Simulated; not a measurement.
# RuBi3, r2SCAN: a self-consistent calculation at fixed positions

Program: an electronic-structure code (development build), plane waves with its own PAW datasets. The cell is a known structure type with other elements put in, at an estimated volume. It was generated, and needn't be a real material.

## Input

Lengths are in Å, energies in eV and positions fractional. Keys for the starting density, mixing and convergence are left out.

```yaml
crystal:
  lattice:
    - [5.17297215, 0.0, 0.0]
    - [0.0, 5.17297215, 0.0]
    - [0.0, 0.0, 5.17297215]
  atoms:
    - { symbol: Ru, position: [0.0, 0.0, 0.0] }
    - { symbol: Bi, position: [0.5, 0.0, 0.0] }
    - { symbol: Bi, position: [0.0, 0.5, 0.0] }
    - { symbol: Bi, position: [0.0, 0.0, 0.5] }
kpoints:
  mp_grid: { grid: [4, 4, 4], shift: [0.0, 0.0, 0.0] }
magnetization:
  spin_polarized: false
scf:
  occupations: { method: fermi_dirac, width: 0.0615 }
  lower_state_search: "off"
hamiltonian:
  pseudopotentials: { kind: paw }
  xc: r2scan
basis:
  ecutwfc: 500
```

## Result

- Free energy: -43120.7549 eV per cell, -10780.1887 eV per atom (its zero depends on the PAW datasets)
- Energy extrapolated to zero smearing: -43120.7085 eV per cell
- Valence electrons: 61
- k-points at the start of the run: 10
- Spin: not polarised

Electrons near each atom are the smooth valence density's integral over a sphere (radii in Å: Ru 1.40, Bi 1.40). The spheres may overlap, only waves up to 11 Å⁻¹ are summed, and the values aren't ionic charges.

| Atom | Electrons |
|---|---|
| Ru 1 | 15.60 |
| Bi 2 | 12.86 |
| Bi 3 | 12.86 |
| Bi 4 | 12.86 |

Long-wave Fourier components of the smooth valence density, as its integral over the cell times exp(-iG·r), in electrons:

| h k l | d, Å | Re | Im |
|---|---|---|---|
| 0 0 1 | 5.173 | 25.1 | 0.00 |
| 0 1 0 | 5.173 | 25.1 | 0.00 |
| 1 0 0 | 5.173 | 25.1 | 0.00 |
| 0 1 1 | 3.658 | 1.95 | 0.00 |
| 0 1 -1 | 3.658 | 1.95 | 0.00 |
| 1 0 1 | 3.658 | 1.95 | 0.00 |
| 1 0 -1 | 3.658 | 1.95 | 0.00 |
| 1 1 0 | 3.658 | 1.95 | 0.00 |
| 1 -1 0 | 3.658 | 1.95 | 0.00 |
| 1 1 1 | 2.987 | -13.7 | 0.00 |
| 1 1 -1 | 2.987 | -13.7 | 0.00 |
| 1 -1 1 | 2.987 | -13.7 | 0.00 |
| 1 -1 -1 | 2.987 | -13.7 | 0.00 |
| 0 0 2 | 2.587 | 28.1 | 0.00 |

This state isn't known to be the ground state.
